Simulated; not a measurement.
# F6NaMnCs2, a composed functional: a self-consistent calculation at fixed positions

Program: an electronic-structure code (development build), plane waves with its own PAW datasets. The cell is disordered. It was generated, and needn't be a real material.

## Input

Lengths are in Å, energies in eV and positions fractional. Keys for the starting density, mixing and convergence are left out.

```yaml
crystal:
  lattice:
    - [5.668867, 0.449188, -0.480672]
    - [-0.222409, 5.686671, -0.295999]
    - [-0.101537, -0.478486, 5.451359]
  atoms:
    - { symbol: F, position: [0.716091, 0.117495, 0.474921] }
    - { symbol: F, position: [0.716997, 0.008045, 0.72724] }
    - { symbol: F, position: [0.395989, 0.391886, 0.758601] }
    - { symbol: F, position: [0.471827, 0.1276, 0.805316] }
    - { symbol: F, position: [0.35192, 0.366075, 0.176846] }
    - { symbol: F, position: [0.155999, 0.527929, 0.829138] }
    - { symbol: Na, position: [0.66329, 0.616709, 0.634337] }
    - { symbol: Mn, position: [0.07497, 0.851901, 0.627949] }
    - { symbol: Cs, position: [0.376683, 0.869778, 0.164197] }
    - { symbol: Cs, position: [0.871947, 0.335734, 0.115464] }
kpoints:
  mp_grid: { grid: [3, 3, 4], shift: [0.0, 0.5, 0.0] }
magnetization:
  spin_polarized: false
scf:
  occupations: { method: methfessel_paxton, width: 0.2942 }
  lower_state_search: "off"
hamiltonian:
  pseudopotentials: { kind: paw }
  xc: { exchange: { slater: 0.88, rpbe: 0.12 }, correlation: pbe }
basis:
  ecutwfc: 420
```

## Result

- Free energy: -20935.9123 eV per cell, -2093.5912 eV per atom (its zero depends on the PAW datasets)
- Energy extrapolated to zero smearing: -20935.8642 eV per cell
- Valence electrons: 84
- k-points at the start of the run: 19
- Spin: not polarised

Electrons near each atom are the smooth valence density's integral over a sphere (radii in Å: F 0.96, Na 1.40, Mn 1.40, Cs 1.40). The spheres may overlap, only waves up to 11 Å⁻¹ are summed, and the values aren't ionic charges.

| Atom | Electrons |
|---|---|
| F 1 | 6.67 |
| F 2 | 6.72 |
| F 3 | 6.65 |
| F 4 | 6.65 |
| F 5 | 6.63 |
| F 6 | 6.62 |
| Na 7 | 8.35 |
| Mn 8 | 13.87 |
| Cs 9 | 6.70 |
| Cs 10 | 6.71 |

Long-wave Fourier components of the smooth valence density, as its integral over the cell times exp(-iG·r), in electrons:

| h k l | d, Å | Re | Im |
|---|---|---|---|
| 1 0 0 | 5.670 | -7.16 | -2.18 |
| 0 1 0 | 5.641 | 2.93 | -2.37 |
| 0 0 1 | 5.391 | -5.26 | 23.5 |
| 0 1 -1 | 4.189 | -2.29 | -13.4 |
| 1 0 -1 | 4.128 | -3.25 | -12.2 |
| 1 1 0 | 4.060 | 5.59 | 21.4 |
| 1 -1 0 | 3.942 | -1.97 | -3.51 |
| 1 0 1 | 3.718 | -6.50 | -10.9 |
| 0 1 1 | 3.660 | -17.7 | -6.88 |
| 1 1 -1 | 3.548 | 6.18 | -3.23 |
| 1 -1 1 | 3.215 | 1.24 | 10.8 |
| 1 -1 -1 | 3.150 | -11.4 | 1.21 |
| 1 1 1 | 3.005 | -25.2 | -1.79 |
| 2 0 0 | 2.835 | -3.93 | -5.68 |

This state isn't known to be the ground state.
